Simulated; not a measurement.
# TlRb2LaF6, PBE: a self-consistent calculation at fixed positions

Program: an electronic-structure code (development build), plane waves with its own PAW datasets. The cell is a known structure type with other elements put in, at an estimated volume. It was generated, and needn't be a real material.

## Input

Lengths are in Å, energies in eV and positions fractional. Keys for the starting density, mixing and convergence are left out.

```yaml
crystal:
  lattice:
    - [0.0, 4.561015, 4.561015]
    - [4.561015, 0.0, 4.561015]
    - [4.561015, 4.561015, 0.0]
  atoms:
    - { symbol: Tl, position: [0.0, 0.0, 0.0] }
    - { symbol: Rb, position: [0.25, 0.25, 0.25] }
    - { symbol: Rb, position: [0.75, 0.75, 0.75] }
    - { symbol: La, position: [0.5, 0.5, 0.5] }
    - { symbol: F, position: [0.76, 0.24, 0.24] }
    - { symbol: F, position: [0.24, 0.76, 0.24] }
    - { symbol: F, position: [0.24, 0.76, 0.76] }
    - { symbol: F, position: [0.76, 0.24, 0.76] }
    - { symbol: F, position: [0.24, 0.24, 0.76] }
    - { symbol: F, position: [0.76, 0.76, 0.24] }
kpoints:
  mp_grid: { grid: [4, 4, 4], shift: [0.0, 0.0, 0.0] }
magnetization:
  spin_polarized: false
scf:
  occupations: { method: cold, width: 0.04 }
  lower_state_search: "off"
hamiltonian:
  pseudopotentials: { kind: paw }
  xc: pbe
basis:
  ecutwfc: 420
```

## Result

- Free energy: -29088.4106 eV per cell, -2908.8411 eV per atom (its zero depends on the PAW datasets)
- Energy extrapolated to zero smearing: -29088.4106 eV per cell
- Valence electrons: 84
- k-points at the start of the run: 8
- Spin: not polarised

Electrons near each atom are the smooth valence density's integral over a sphere (radii in Å: Tl 1.40, Rb 1.40, La 1.40, F 0.96). The spheres may overlap, only waves up to 11 Å⁻¹ are summed, and the values aren't ionic charges.

| Atom | Electrons |
|---|---|
| Tl 1 | 11.64 |
| Rb 2 | 7.45 |
| Rb 3 | 7.45 |
| La 4 | 8.26 |
| F 5 | 6.72 |
| F 6 | 6.72 |
| F 7 | 6.72 |
| F 8 | 6.72 |
| F 9 | 6.72 |
| F 10 | 6.72 |

Long-wave Fourier components of the smooth valence density, as its integral over the cell times exp(-iG·r), in electrons:

| h k l | d, Å | Re | Im |
|---|---|---|---|
| 0 0 1 | 5.267 | 5.37 | 0.00 |
| 0 1 0 | 5.267 | 5.37 | 0.00 |
| 1 0 0 | 5.267 | 5.37 | 0.00 |
| 1 1 1 | 5.267 | 5.37 | 0.00 |
| 0 1 1 | 4.561 | 17.1 | 0.00 |
| 1 0 1 | 4.561 | 17.1 | 0.00 |
| 1 1 0 | 4.561 | 17.1 | 0.00 |
| 0 1 -1 | 3.225 | 9.87 | 0.00 |
| 1 0 -1 | 3.225 | 9.87 | 0.00 |
| 1 1 2 | 3.225 | 9.87 | 0.00 |
| 1 -1 0 | 3.225 | 9.87 | 0.00 |
| 1 2 1 | 3.225 | 9.87 | 0.00 |
| 2 1 1 | 3.225 | 9.87 | 0.00 |
| 0 1 2 | 2.750 | 2.15 | 0.00 |

This state isn't known to be the ground state.
